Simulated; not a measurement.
# Ru2O4, PBEsol: a self-consistent calculation at fixed positions

Program: an electronic-structure code (development build), plane waves with its own PAW datasets. The cell is a known structure type with other elements put in, at an estimated volume. It was generated, and needn't be a real material.

## Input

Lengths are in Å, energies in eV and positions fractional. Keys for the starting density, mixing and convergence are left out.

```yaml
crystal:
  lattice:
    - [4.4101259, 0.0, 0.0]
    - [0.0, 4.4101259, 0.0]
    - [0.0, 0.0, 3.08414185]
  atoms:
    - { symbol: Ru, position: [0.0, 0.0, 0.0], spin: 4.0, spin_axis: [0.44721, 0.0, 0.89443] }
    - { symbol: Ru, position: [0.5, 0.5, 0.5], spin: 4.0, spin_axis: [0.44721, 0.0, -0.89443] }
    - { symbol: O, position: [0.3077, 0.3077, 0.0], spin: 0.6, spin_axis: [0.44721, 0.0, 0.89443] }
    - { symbol: O, position: [0.1923, 0.8077, 0.5], spin: 0.6, spin_axis: [0.44721, 0.0, 0.89443] }
    - { symbol: O, position: [0.6923, 0.6923, 0.0], spin: 0.6, spin_axis: [0.44721, 0.0, 0.89443] }
    - { symbol: O, position: [0.8077, 0.1923, 0.5], spin: 0.6, spin_axis: [0.44721, 0.0, 0.89443] }
kpoints:
  mp_grid: { grid: [4, 4, 6], shift: [0.5, 0.5, 0.5] }
magnetization:
  noncollinear: true
  spin_orbit: false
scf:
  occupations: { method: methfessel_paxton, width: 0.0179 }
hamiltonian:
  pseudopotentials: { kind: paw }
  xc: pbesol
basis:
  ecutwfc: 420
```

## Result

- Free energy: -13872.7319 eV per cell, -2312.1220 eV per atom (its zero depends on the PAW datasets)
- Valence electrons: 56
- Spin: spinor wavefunctions
- Total spin moment of the cell: about (0.3, 0.0, 0.2) μB

Electrons near each atom are the smooth valence density's integral over a sphere (radii in Å: Ru 1.40, O 0.95). The spheres may overlap, only waves up to 11 Å⁻¹ are summed, and the values aren't ionic charges. The spin moments are the program's own, under a smooth weight round each atom that overlaps its neighbours', so an atom can show some of a neighbour's spin and they needn't add up to the total.

| Atom | Electrons | Spin moment (x, y, z), μB |
|---|---|---|
| Ru 1 | 16.13 | 0.09, 0.00, 0.07 |
| Ru 2 | 16.13 | 0.09, 0.00, 0.07 |
| O 3 | 5.77 | 0.03, 0.00, 0.02 |
| O 4 | 5.77 | 0.03, 0.00, 0.02 |
| O 5 | 5.77 | 0.03, 0.00, 0.02 |
| O 6 | 5.77 | 0.03, 0.00, 0.02 |

Long-wave Fourier components of the smooth valence density, as its integral over the cell times exp(-iG·r), in electrons:

| h k l | d, Å | Re | Im |
|---|---|---|---|
| 1 1 0 | 3.118 | 21.8 | 0.00 |
| 1 -1 0 | 3.118 | 21.8 | 0.00 |
| 0 1 1 | 2.527 | 10.5 | 0.00 |
| 0 1 -1 | 2.527 | 10.5 | 0.00 |
| 1 0 1 | 2.527 | 10.5 | 0.00 |
| 1 0 -1 | 2.527 | 10.5 | 0.00 |
| 0 2 0 | 2.205 | 3.39 | 0.00 |
| 2 0 0 | 2.205 | 3.39 | 0.00 |
| 1 1 1 | 2.193 | -11.6 | 0.00 |
| 1 1 -1 | 2.193 | -11.6 | 0.00 |
| 1 -1 1 | 2.193 | 11.6 | 0.00 |
| 1 -1 -1 | 2.193 | 11.6 | 0.00 |
| 1 2 0 | 1.972 | 7.36 | 0.00 |
| 1 -2 0 | 1.972 | -7.36 | 0.00 |

This state isn't known to be the ground state.
